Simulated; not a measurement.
# W2, a composed functional: a self-consistent calculation at fixed positions

Program: an electronic-structure code (development build), plane waves with its own PAW datasets. The cell is strained, with displaced atoms. It was generated, and needn't be a real material.

## Input

Lengths are in Å, energies in eV and positions fractional. Keys for the starting density, mixing and convergence are left out.

```yaml
crystal:
  lattice:
    - [0.03984, 3.300061, 3.246202]
    - [1.655159, -1.671662, 1.664652]
    - [1.602183, 1.665094, -1.618244]
  atoms:
    - { symbol: W, position: [0.998178, 0.964391, 0.995363], spin: 1.0 }
    - { symbol: W, position: [0.485981, 0.503039, 0.466917], spin: 1.0 }
kpoints:
  mp_grid: { grid: [2, 4, 4], shift: [0, 0, 0] }
magnetization:
  spin_polarized: true
scf:
  occupations: { method: gaussian, width: 0.0131 }
hamiltonian:
  pseudopotentials: { kind: paw }
  xc: { exchange: pbesol, correlation: pbesol, exx: { coeff: 0.137 } }
basis:
  ecutwfc: 420
```

## Result

The hybrid ran on the mesh above. Its free energy and density were then corrected to a 4×7×7 mesh, by adding the change that a PBEsol run showed between the two meshes.

- Free energy: -20549.8962 eV per cell, -10274.9481 eV per atom (its zero depends on the PAW datasets)
- Valence electrons: 28
- k-points at the start of the run: 20
- Spin: collinear, with every site's spin moment under 0.01 μB

Electrons near each atom are the smooth valence density's integral over a sphere (radii in Å: W 1.40). The spheres may overlap, only waves up to 11 Å⁻¹ are summed, and the values aren't ionic charges.

| Atom | Electrons |
|---|---|
| W 1 | 12.39 |
| W 2 | 12.39 |

Long-wave Fourier components of the smooth valence density, as its integral over the cell times exp(-iG·r), in electrons:

| h k l | d, Å | Re | Im |
|---|---|---|---|
| 1 0 0 | 4.628 | 0.04 | -0.81 |
| 0 1 0 | 2.702 | -0.16 | 1.55 |
| 0 0 1 | 2.644 | 0.13 | -1.09 |
| 0 1 -1 | 2.340 | 10.0 | -0.16 |
| 1 1 0 | 2.338 | 10.1 | 1.54 |
| 1 -1 0 | 2.329 | 10.0 | -0.53 |
| 1 0 1 | 2.320 | 9.86 | 1.67 |
| 2 0 0 | 2.314 | 9.94 | 0.99 |
| 1 0 -1 | 2.273 | 9.69 | -0.67 |
| 1 -1 1 | 2.102 | 0.14 | -2.09 |
| 1 1 -1 | 2.074 | -0.05 | 1.38 |
| 2 0 1 | 1.762 | 0.21 | -0.95 |
| 2 1 0 | 1.762 | -0.05 | 0.25 |
| 2 -1 0 | 1.753 | 0.00 | -1.12 |

This state isn't known to be the ground state.
